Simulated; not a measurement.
# S3SeSn4, r2SCAN: a self-consistent calculation at fixed positions

Program: an electronic-structure code (development build), plane waves with its own PAW datasets. The cell is a crystal's, with a point defect. It was generated, and needn't be a real material.

## Input

Lengths are in Å, energies in eV and positions fractional. Keys for the starting density, mixing and convergence are left out.

```yaml
crystal:
  lattice:
    - [11.302893, -0.118046, 0.003853]
    - [-0.04275, 4.086776, 0.042765]
    - [0.001485, 0.04552, 4.491433]
  atoms:
    - { symbol: S, position: [0.117664, 0.267792, 0.135406] }
    - { symbol: S, position: [0.386598, 0.783215, 0.60304] }
    - { symbol: Se, position: [0.622105, 0.257209, 0.385686] }
    - { symbol: S, position: [0.87775, 0.710708, 0.895401] }
    - { symbol: Sn, position: [0.848366, 0.237583, 0.505271] }
    - { symbol: Sn, position: [0.64519, 0.716976, 0.938291] }
    - { symbol: Sn, position: [0.352433, 0.262175, 0.979994] }
    - { symbol: Sn, position: [0.14672, 0.715266, 0.5009] }
kpoints:
  mp_grid: { grid: [2, 5, 4], shift: [0.0, 0.5, 0.5] }
magnetization:
  spin_polarized: false
scf:
  occupations: { method: fermi_dirac }
  lower_state_search: "off"
hamiltonian:
  pseudopotentials: { kind: paw }
  xc: r2scan
basis:
  ecutwfc: 500
```

## Result

- Free energy: -32352.2304 eV per cell, -4044.0288 eV per atom (its zero depends on the PAW datasets)
- Energy extrapolated to zero smearing: -32352.2276 eV per cell
- Valence electrons: 90
- k-points at the start of the run: 20
- Spin: not polarised

Electrons near each atom are the smooth valence density's integral over a sphere (radii in Å: S 1.32, Se 1.40, Sn 1.40). The spheres may overlap, only waves up to 11 Å⁻¹ are summed, and the values aren't ionic charges.

| Atom | Electrons |
|---|---|
| S 1 | 5.27 |
| S 2 | 5.25 |
| Se 3 | 15.05 |
| S 4 | 5.25 |
| Sn 5 | 12.12 |
| Sn 6 | 12.08 |
| Sn 7 | 12.06 |
| Sn 8 | 12.09 |

Long-wave Fourier components of the smooth valence density, as its integral over the cell times exp(-iG·r), in electrons:

| h k l | d, Å | Re | Im |
|---|---|---|---|
| 1 0 0 | 11.301 | -7.54 | 7.30 |
| 2 0 0 | 5.651 | -11.1 | -9.68 |
| 0 0 1 | 4.491 | -8.14 | -1.11 |
| 1 0 1 | 4.175 | -8.67 | -4.07 |
| 1 0 -1 | 4.172 | -11.8 | -6.10 |
| 0 1 0 | 4.085 | -5.35 | -9.48 |
| 1 -1 0 | 3.868 | -6.54 | -6.15 |
| 1 1 0 | 3.817 | 6.01 | 6.26 |
| 3 0 0 | 3.767 | 5.28 | 5.54 |
| 2 0 1 | 3.517 | -11.8 | 6.10 |
| 2 0 -1 | 3.514 | 12.6 | 8.95 |
| 2 -1 0 | 3.344 | -11.8 | 3.65 |
| 2 1 0 | 3.278 | 13.6 | 4.95 |
| 0 1 1 | 3.054 | -16.5 | 5.78 |

This state isn't known to be the ground state.
